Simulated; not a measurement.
# Bi2Ba4As4, PBE: a self-consistent calculation at fixed positions

Program: an electronic-structure code (development build), plane waves with its own PAW datasets. The cell is disordered. It was generated, and needn't be a real material.

## Input

Lengths are in Å, energies in eV and positions fractional. Keys for the starting density, mixing and convergence are left out.

```yaml
crystal:
  lattice:
    - [5.367813, -0.808458, -1.211732]
    - [-0.890096, 6.866029, -0.845323]
    - [0.567333, 0.614841, 9.101834]
  atoms:
    - { symbol: Bi, position: [0.520252, 0.20172, 0.465954] }
    - { symbol: Bi, position: [0.694256, 0.444578, 0.853092] }
    - { symbol: Ba, position: [0.670819, 0.849534, 0.669168] }
    - { symbol: Ba, position: [0.558656, 0.112375, 0.099674] }
    - { symbol: Ba, position: [0.21292, 0.695322, 0.297779] }
    - { symbol: Ba, position: [0.120084, 0.395954, 0.635343] }
    - { symbol: As, position: [0.979277, 0.917239, 0.001209] }
    - { symbol: As, position: [0.125283, 0.221716, 0.251818] }
    - { symbol: As, position: [0.172135, 0.377177, 0.991326] }
    - { symbol: As, position: [0.652701, 0.662474, 0.114764] }
kpoints:
  mp_grid: { grid: [4, 3, 2], shift: [0.5, 0.5, 0.5] }
magnetization:
  spin_polarized: false
scf:
  occupations: { method: fermi_dirac }
  lower_state_search: "off"
hamiltonian:
  pseudopotentials: { kind: paw }
  xc: pbe
basis:
  ecutwfc: 420
```

## Result

- Free energy: -68019.2700 eV per cell, -6801.9270 eV per atom (its zero depends on the PAW datasets)
- Energy extrapolated to zero smearing: -68019.1552 eV per cell
- Valence electrons: 130
- k-points at the start of the run: 12
- Spin: not polarised

Electrons near each atom are the smooth valence density's integral over a sphere (radii in Å: Bi 1.40, Ba 1.40, As 1.40). The spheres may overlap, only waves up to 11 Å⁻¹ are summed, and the values aren't ionic charges.

| Atom | Electrons |
|---|---|
| Bi 1 | 12.98 |
| Bi 2 | 12.92 |
| Ba 3 | 7.40 |
| Ba 4 | 7.48 |
| Ba 5 | 7.41 |
| Ba 6 | 7.44 |
| As 7 | 13.95 |
| As 8 | 14.01 |
| As 9 | 13.90 |
| As 10 | 13.98 |

Long-wave Fourier components of the smooth valence density, as its integral over the cell times exp(-iG·r), in electrons:

| h k l | d, Å | Re | Im |
|---|---|---|---|
| 0 0 1 | 8.960 | 28.5 | -14.3 |
| 0 1 0 | 6.732 | -9.27 | -17.7 |
| 0 1 -1 | 5.682 | -4.73 | 19.4 |
| 1 0 0 | 5.304 | 1.65 | 1.62 |
| 0 1 1 | 5.126 | -9.22 | -0.04 |
| 1 0 -1 | 4.993 | 31.2 | 9.10 |
| 1 -1 0 | 4.802 | 23.0 | 3.73 |
| 0 0 2 | 4.480 | 14.0 | -8.69 |
| 1 -1 -1 | 4.408 | 20.8 | 9.58 |
| 1 0 1 | 4.229 | 0.19 | 4.61 |
| 1 -1 1 | 4.077 | 28.6 | -4.12 |
| 0 1 -2 | 3.929 | -6.99 | 1.82 |
| 1 0 -2 | 3.791 | -7.72 | -1.57 |
| 1 1 0 | 3.731 | -16.0 | 0.62 |

This state isn't known to be the ground state.
